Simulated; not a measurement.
# Pt3Cl2In4, r2SCAN: a self-consistent calculation at fixed positions

Program: an electronic-structure code (development build), plane waves with its own PAW datasets. The cell is a crystal's, with a point defect. It was generated, and needn't be a real material.

## Input

Lengths are in Å, energies in eV and positions fractional. Keys for the starting density, mixing and convergence are left out.

```yaml
crystal:
  lattice:
    - [5.09478, 2.983395, 0.000148]
    - [5.094737, -2.983321, 0.000145]
    - [1.655051, 9.0e-06, -7.862785]
  atoms:
    - { symbol: Pt, position: [0.229151, 0.017338, 0.993916] }
    - { symbol: Pt, position: [0.753341, 0.008357, 0.004247] }
    - { symbol: Pt, position: [0.992815, 0.271996, 0.508094] }
    - { symbol: Cl, position: [0.118133, 0.879807, 0.759541] }
    - { symbol: Cl, position: [0.894534, 0.105235, 0.247392] }
    - { symbol: In, position: [0.480762, 0.208767, 0.646136] }
    - { symbol: In, position: [0.778739, 0.48858, 0.845078] }
    - { symbol: In, position: [0.509203, 0.782713, 0.350011] }
    - { symbol: In, position: [0.21692, 0.474363, 0.13765] }
kpoints:
  mp_grid: { grid: [4, 4, 3], shift: [0.0, 0.0, 0.5] }
magnetization:
  spin_polarized: false
scf:
  occupations: { method: fermi_dirac }
  lower_state_search: "off"
hamiltonian:
  pseudopotentials: { kind: paw }
  xc: r2scan
basis:
  ecutwfc: 500
```

## Result

- Free energy: -62224.0788 eV per cell, -6913.7865 eV per atom (its zero depends on the PAW datasets)
- Energy extrapolated to zero smearing: -62224.0050 eV per cell
- Valence electrons: 120
- k-points at the start of the run: 26
- Spin: not polarised

Electrons near each atom are the smooth valence density's integral over a sphere (radii in Å: Pt 1.40, Cl 1.28, In 1.40). The spheres may overlap, only waves up to 11 Å⁻¹ are summed, and the values aren't ionic charges.

| Atom | Electrons |
|---|---|
| Pt 1 | 16.85 |
| Pt 2 | 16.84 |
| Pt 3 | 16.73 |
| Cl 4 | 6.25 |
| Cl 5 | 6.24 |
| In 6 | 11.21 |
| In 7 | 11.25 |
| In 8 | 11.20 |
| In 9 | 11.22 |

Long-wave Fourier components of the smooth valence density, as its integral over the cell times exp(-iG·r), in electrons:

| h k l | d, Å | Re | Im |
|---|---|---|---|
| 0 0 1 | 7.863 | 17.3 | 1.61 |
| 1 0 0 | 5.120 | 8.99 | -0.11 |
| 0 1 0 | 5.120 | 20.3 | -19.3 |
| 1 1 0 | 4.986 | -0.58 | -15.8 |
| 1 1 1 | 4.668 | 5.68 | 15.8 |
| 1 0 1 | 4.514 | -4.40 | -0.46 |
| 0 1 1 | 4.514 | 25.1 | 10.1 |
| 1 0 -1 | 4.097 | 8.08 | -1.62 |
| 0 1 -1 | 4.097 | 7.02 | 10.7 |
| 0 0 2 | 3.931 | 20.6 | -1.28 |
| 1 1 -1 | 3.866 | 1.89 | 12.7 |
| 1 1 2 | 3.452 | 25.0 | -6.42 |
| 1 0 2 | 3.291 | -3.40 | -1.78 |
| 0 1 2 | 3.291 | 1.68 | -13.2 |

This state isn't known to be the ground state.
